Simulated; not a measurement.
# Ba3Ga2I2O5, PBEsol: a self-consistent calculation at fixed positions

Program: an electronic-structure code (development build), plane waves with its own PAW datasets. The cell is a known structure type with other elements put in, then strained and with its atoms displaced. It was generated, and needn't be a real material.

## Input

Lengths are in Å, energies in eV and positions fractional. Keys for the starting density, mixing and convergence are left out.

```yaml
crystal:
  lattice:
    - [-0.001121, 4.272992, -0.004012]
    - [4.270944, -0.001121, -0.00154]
    - [2.139592, 2.148125, -12.971003]
  atoms:
    - { symbol: Ba, position: [0.500792, 0.480921, 0.997467] }
    - { symbol: Ba, position: [0.340443, 0.34213, 0.30599] }
    - { symbol: Ba, position: [0.652227, 0.661307, 0.689054] }
    - { symbol: Ga, position: [0.080886, 0.075193, 0.839517] }
    - { symbol: Ga, position: [0.916587, 0.922066, 0.15425] }
    - { symbol: I, position: [0.197149, 0.204708, 0.586809] }
    - { symbol: I, position: [0.77513, 0.810058, 0.41132] }
    - { symbol: O, position: [0.585647, 0.097211, 0.821035] }
    - { symbol: O, position: [0.083032, 0.58991, 0.824522] }
    - { symbol: O, position: [0.397905, 0.902546, 0.182126] }
    - { symbol: O, position: [0.909742, 0.409352, 0.175644] }
    - { symbol: O, position: [0.005827, 0.999912, 0.000811] }
kpoints:
  mp_grid: { grid: [4, 4, 2], shift: [0.5, 0.5, 0.0] }
magnetization:
  spin_polarized: false
scf:
  occupations: { method: fermi_dirac, width: 0.0975 }
  lower_state_search: "off"
hamiltonian:
  pseudopotentials: { kind: paw }
  xc: pbesol
basis:
  ecutwfc: 420
```

## Result

- Free energy: -42754.5856 eV per cell, -3562.8821 eV per atom (its zero depends on the PAW datasets)
- Energy extrapolated to zero smearing: -42754.5846 eV per cell
- Valence electrons: 120
- k-points at the start of the run: 16
- Spin: not polarised

Electrons near each atom are the smooth valence density's integral over a sphere (radii in Å: Ba 1.40, Ga 1.40, I 1.40, O 0.95). The spheres may overlap, only waves up to 11 Å⁻¹ are summed, and the values aren't ionic charges.

| Atom | Electrons |
|---|---|
| Ba 1 | 7.35 |
| Ba 2 | 7.46 |
| Ba 3 | 7.45 |
| Ga 4 | 11.97 |
| Ga 5 | 12.04 |
| I 6 | 15.20 |
| I 7 | 15.20 |
| O 8 | 5.56 |
| O 9 | 5.55 |
| O 10 | 5.56 |
| O 11 | 5.56 |
| O 12 | 5.58 |

Long-wave Fourier components of the smooth valence density, as its integral over the cell times exp(-iG·r), in electrons:

| h k l | d, Å | Re | Im |
|---|---|---|---|
| 0 0 1 | 12.968 | 4.80 | 0.05 |
| 0 0 2 | 6.484 | -7.92 | -0.21 |
| 0 0 3 | 4.323 | -18.0 | -0.20 |
| 1 0 1 | 4.217 | 19.4 | 0.51 |
| 1 0 0 | 4.215 | 18.0 | 0.12 |
| 0 1 1 | 4.215 | 16.9 | -0.63 |
| 0 1 0 | 4.214 | 20.2 | -0.83 |
| 1 0 2 | 3.833 | -6.04 | -1.54 |
| 0 1 2 | 3.830 | -5.75 | 0.09 |
| 0 1 -1 | 3.828 | -7.47 | 0.19 |
| 1 0 -1 | 3.828 | -5.26 | -1.34 |
| 1 0 3 | 3.301 | 7.13 | 0.79 |
| 0 1 3 | 3.298 | 6.37 | -2.15 |
| 0 1 -2 | 3.296 | 6.34 | -1.20 |

This state isn't known to be the ground state.
